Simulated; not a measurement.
# Cu2O4Cr2, PBEsol: a self-consistent calculation at fixed positions

Program: an electronic-structure code (development build), plane waves with its own PAW datasets. The cell is strained, with displaced atoms. It was generated, and needn't be a real material.

## Input

Lengths are in Å, energies in eV and positions fractional. Keys for the starting density, mixing and convergence are left out.

```yaml
crystal:
  lattice:
    - [2.820755, -0.091921, -0.066885]
    - [-1.489983, 2.56217, -0.101186]
    - [-0.256384, -0.595896, 12.040935]
  atoms:
    - { symbol: Cu, position: [0.320483, 0.659784, 0.248657] }
    - { symbol: Cu, position: [0.659603, 0.325745, 0.751368] }
    - { symbol: O, position: [0.299692, 0.612091, 0.083629] }
    - { symbol: O, position: [0.639175, 0.332074, 0.595582] }
    - { symbol: O, position: [0.345151, 0.741291, 0.40809] }
    - { symbol: O, position: [0.707795, 0.441145, 0.904695] }
    - { symbol: Cr, position: [0.966748, 0.974892, 0.016939] }
    - { symbol: Cr, position: [0.011254, 0.073355, 0.509364] }
kpoints:
  mp_grid: { grid: [7, 7, 2], shift: [0.0, 0.5, 0.5] }
magnetization:
  spin_polarized: false
scf:
  occupations: { method: methfessel_paxton, width: 0.0251 }
  lower_state_search: "off"
hamiltonian:
  pseudopotentials: { kind: paw }
  xc: pbesol
basis:
  ecutwfc: 420
```

## Result

- Free energy: -22116.6344 eV per cell, -2764.5793 eV per atom (its zero depends on the PAW datasets)
- Energy extrapolated to zero smearing: -22116.6346 eV per cell
- Valence electrons: 90
- k-points at the start of the run: 49
- Spin: not polarised

Electrons near each atom are the smooth valence density's integral over a sphere (radii in Å: Cu 1.40, O 0.95, Cr 1.40). The spheres may overlap, only waves up to 11 Å⁻¹ are summed, and the values aren't ionic charges.

| Atom | Electrons |
|---|---|
| Cu 1 | 18.60 |
| Cu 2 | 18.87 |
| O 3 | 5.86 |
| O 4 | 5.79 |
| O 5 | 5.65 |
| O 6 | 5.66 |
| Cr 7 | 15.00 |
| Cr 8 | 14.50 |

Long-wave Fourier components of the smooth valence density, as its integral over the cell times exp(-iG·r), in electrons:

| h k l | d, Å | Re | Im |
|---|---|---|---|
| 0 0 1 | 11.980 | 0.43 | -0.16 |
| 0 0 2 | 5.990 | -1.72 | -3.71 |
| 0 0 3 | 3.994 | -0.38 | -1.66 |
| 0 0 4 | 2.995 | 34.8 | -6.51 |
| 1 -1 0 | 2.527 | -4.23 | 1.77 |
| 0 1 -1 | 2.502 | -32.4 | 6.40 |
| 0 1 0 | 2.502 | -6.40 | -1.32 |
| 1 -1 1 | 2.477 | 32.0 | -0.37 |
| 1 -1 -1 | 2.468 | -26.9 | -3.09 |
| 0 1 -2 | 2.400 | 26.9 | 1.08 |
| 0 1 1 | 2.399 | 25.4 | 4.46 |
| 0 0 5 | 2.396 | 0.75 | -3.46 |
| 1 0 0 | 2.385 | -3.41 | 0.11 |
| 1 0 -1 | 2.381 | 30.7 | 4.20 |

This state isn't known to be the ground state.
